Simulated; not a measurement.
# Ag6S8P2, PBE: a self-consistent calculation at fixed positions

Program: an electronic-structure code (development build), plane waves with its own PAW datasets. The cell is strained, with displaced atoms. It was generated, and needn't be a real material.

## Input

Lengths are in Å, energies in eV and positions fractional. Keys for the starting density, mixing and convergence are left out.

```yaml
crystal:
  lattice:
    - [7.502831, -0.066473, 0.029923]
    - [-0.059637, 6.905478, -0.071548]
    - [0.025454, -0.067839, 6.457311]
  atoms:
    - { symbol: Ag, position: [0.501579, 0.644609, 0.383017] }
    - { symbol: Ag, position: [0.011548, 0.335484, 0.864724] }
    - { symbol: Ag, position: [0.792981, 0.193664, 0.427783] }
    - { symbol: Ag, position: [0.748075, 0.813966, 0.921341] }
    - { symbol: Ag, position: [0.237625, 0.203795, 0.450214] }
    - { symbol: Ag, position: [0.255238, 0.772943, 0.916173] }
    - { symbol: S, position: [0.770373, 0.845881, 0.284219] }
    - { symbol: S, position: [0.7152, 0.166373, 0.758886] }
    - { symbol: S, position: [0.213438, 0.86565, 0.299219] }
    - { symbol: S, position: [0.293034, 0.185112, 0.79131] }
    - { symbol: S, position: [0.994209, 0.719089, 0.720533] }
    - { symbol: S, position: [0.493793, 0.285726, 0.223642] }
    - { symbol: S, position: [0.9929, 0.407865, 0.269044] }
    - { symbol: S, position: [0.508872, 0.553988, 0.785532] }
    - { symbol: P, position: [0.00523, 0.724874, 0.386469] }
    - { symbol: P, position: [0.520572, 0.316566, 0.885352] }
kpoints:
  mp_grid: { grid: [3, 3, 3], shift: [0.5, 0.0, 0.0] }
magnetization:
  spin_polarized: false
scf:
  occupations: { method: fermi_dirac }
  lower_state_search: "off"
hamiltonian:
  pseudopotentials: { kind: paw }
  xc: pbe
basis:
  ecutwfc: 420
```

## Result

- Free energy: -54271.0170 eV per cell, -3391.9386 eV per atom (its zero depends on the PAW datasets)
- Energy extrapolated to zero smearing: -54271.0164 eV per cell
- Valence electrons: 172
- k-points at the start of the run: 14
- Spin: not polarised

Electrons near each atom are the smooth valence density's integral over a sphere (radii in Å: Ag 1.40, S 1.32, P 1.39). The spheres may overlap, only waves up to 11 Å⁻¹ are summed, and the values aren't ionic charges.

| Atom | Electrons |
|---|---|
| Ag 1 | 17.94 |
| Ag 2 | 18.01 |
| Ag 3 | 18.29 |
| Ag 4 | 18.16 |
| Ag 5 | 18.22 |
| Ag 6 | 18.04 |
| S 7 | 5.55 |
| S 8 | 5.74 |
| S 9 | 5.64 |
| S 10 | 5.71 |
| S 11 | 5.53 |
| S 12 | 5.38 |
| S 13 | 5.37 |
| S 14 | 5.85 |
| P 15 | 5.34 |
| P 16 | 6.12 |

Long-wave Fourier components of the smooth valence density, as the integral over the cell of the density times exp(-iG·r), in electrons:

| h k l | d, Å | Re | Im |
|---|---|---|---|
| 1 0 0 | 7.502 | 4.60 | -0.62 |
| 0 1 0 | 6.904 | -1.99 | -3.00 |
| 0 0 1 | 6.456 | -3.81 | 5.48 |
| 1 -1 0 | 5.125 | 6.17 | 23.1 |
| 1 1 0 | 5.037 | 3.58 | -13.4 |
| 1 0 1 | 4.912 | 10.7 | 12.9 |
| 1 0 -1 | 4.875 | 5.53 | -11.8 |
| 0 1 -1 | 4.765 | -0.40 | 28.9 |
| 0 1 1 | 4.667 | -3.33 | 26.3 |
| 1 -1 1 | 4.055 | -12.6 | -8.00 |
| 1 1 -1 | 3.990 | -7.34 | 16.2 |
| 1 -1 -1 | 3.974 | -11.6 | 6.65 |
| 1 1 1 | 3.952 | -13.3 | -2.09 |
| 2 0 0 | 3.751 | -20.9 | 2.69 |

This state isn't known to be the ground state.
